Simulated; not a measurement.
# Ag2Pr2Cs2Se6, r2SCAN: a self-consistent calculation at fixed positions

Program: an electronic-structure code (development build), plane waves with its own PAW datasets. The cell is a known structure type with other elements put in, then strained and with its atoms displaced. It was generated, and needn't be a real material.

## Input

Lengths are in Å, energies in eV and positions fractional. Keys for the starting density, mixing and convergence are left out.

```yaml
crystal:
  lattice:
    - [4.251297, 0.000191, -0.009378]
    - [2.125303, -7.767559, -0.026599]
    - [0.024304, -0.031303, -11.073673]
  atoms:
    - { symbol: Ag, position: [0.471905, 0.102486, 0.757047] }
    - { symbol: Ag, position: [0.537941, 0.910915, 0.246466] }
    - { symbol: Pr, position: [0.973677, 0.996726, 0.002746] }
    - { symbol: Pr, position: [0.010655, 0.986336, 0.503705] }
    - { symbol: Cs, position: [0.730461, 0.526199, 0.761158] }
    - { symbol: Cs, position: [0.240301, 0.483876, 0.246099] }
    - { symbol: Se, position: [0.386233, 0.258342, 0.959639] }
    - { symbol: Se, position: [0.611079, 0.75837, 0.450218] }
    - { symbol: Se, position: [0.64054, 0.753263, 0.051167] }
    - { symbol: Se, position: [0.388359, 0.247377, 0.552935] }
    - { symbol: Se, position: [0.042099, 0.877377, 0.752751] }
    - { symbol: Se, position: [0.952424, 0.127412, 0.248682] }
kpoints:
  mp_grid: { grid: [5, 3, 2], shift: [0.5, 0.0, 0.5] }
magnetization:
  spin_polarized: false
scf:
  occupations: { method: fermi_dirac }
  lower_state_search: standard
hamiltonian:
  pseudopotentials: { kind: paw }
  xc: r2scan
basis:
  ecutwfc: 500
```

## Result

- Free energy: -73360.4671 eV per cell, -6113.3723 eV per atom (its zero depends on the PAW datasets)
- Energy extrapolated to zero smearing: -73360.2594 eV per cell
- Valence electrons: 178
- k-points at the start of the run: 15
- Spin: not polarised

Electrons near each atom are the smooth valence density's integral over a sphere (radii in Å: Ag 1.40, Pr 1.40, Cs 1.40, Se 1.40). The spheres may overlap, only waves up to 11 Å⁻¹ are summed, and the values aren't ionic charges.

| Atom | Electrons |
|---|---|
| Ag 1 | 18.16 |
| Ag 2 | 18.18 |
| Pr 3 | 10.34 |
| Pr 4 | 10.32 |
| Cs 5 | 6.70 |
| Cs 6 | 6.70 |
| Se 7 | 15.06 |
| Se 8 | 15.12 |
| Se 9 | 15.12 |
| Se 10 | 15.03 |
| Se 11 | 15.11 |
| Se 12 | 15.08 |

Long-wave Fourier components of the smooth valence density, as its integral over the cell times exp(-iG·r), in electrons:

| h k l | d, Å | Re | Im |
|---|---|---|---|
| 0 0 1 | 11.073 | 2.70 | -0.67 |
| 0 1 0 | 7.768 | 58.5 | 0.05 |
| 0 1 1 | 6.376 | 13.7 | -1.94 |
| 0 1 -1 | 6.342 | -15.3 | -0.27 |
| 0 0 2 | 5.537 | -8.16 | -1.31 |
| 0 1 2 | 4.521 | -17.9 | 0.53 |
| 0 1 -2 | 4.497 | -16.0 | 1.93 |
| 1 0 0 | 4.101 | -27.2 | 3.61 |
| 1 1 0 | 4.100 | -26.0 | 6.13 |
| 0 2 0 | 3.884 | -16.3 | 2.92 |
| 1 1 1 | 3.852 | -26.9 | 5.83 |
| 1 0 1 | 3.849 | 15.1 | 2.25 |
| 1 0 -1 | 3.842 | -13.7 | 3.97 |
| 1 1 -1 | 3.838 | 23.6 | 0.82 |

This state isn't known to be the ground state.
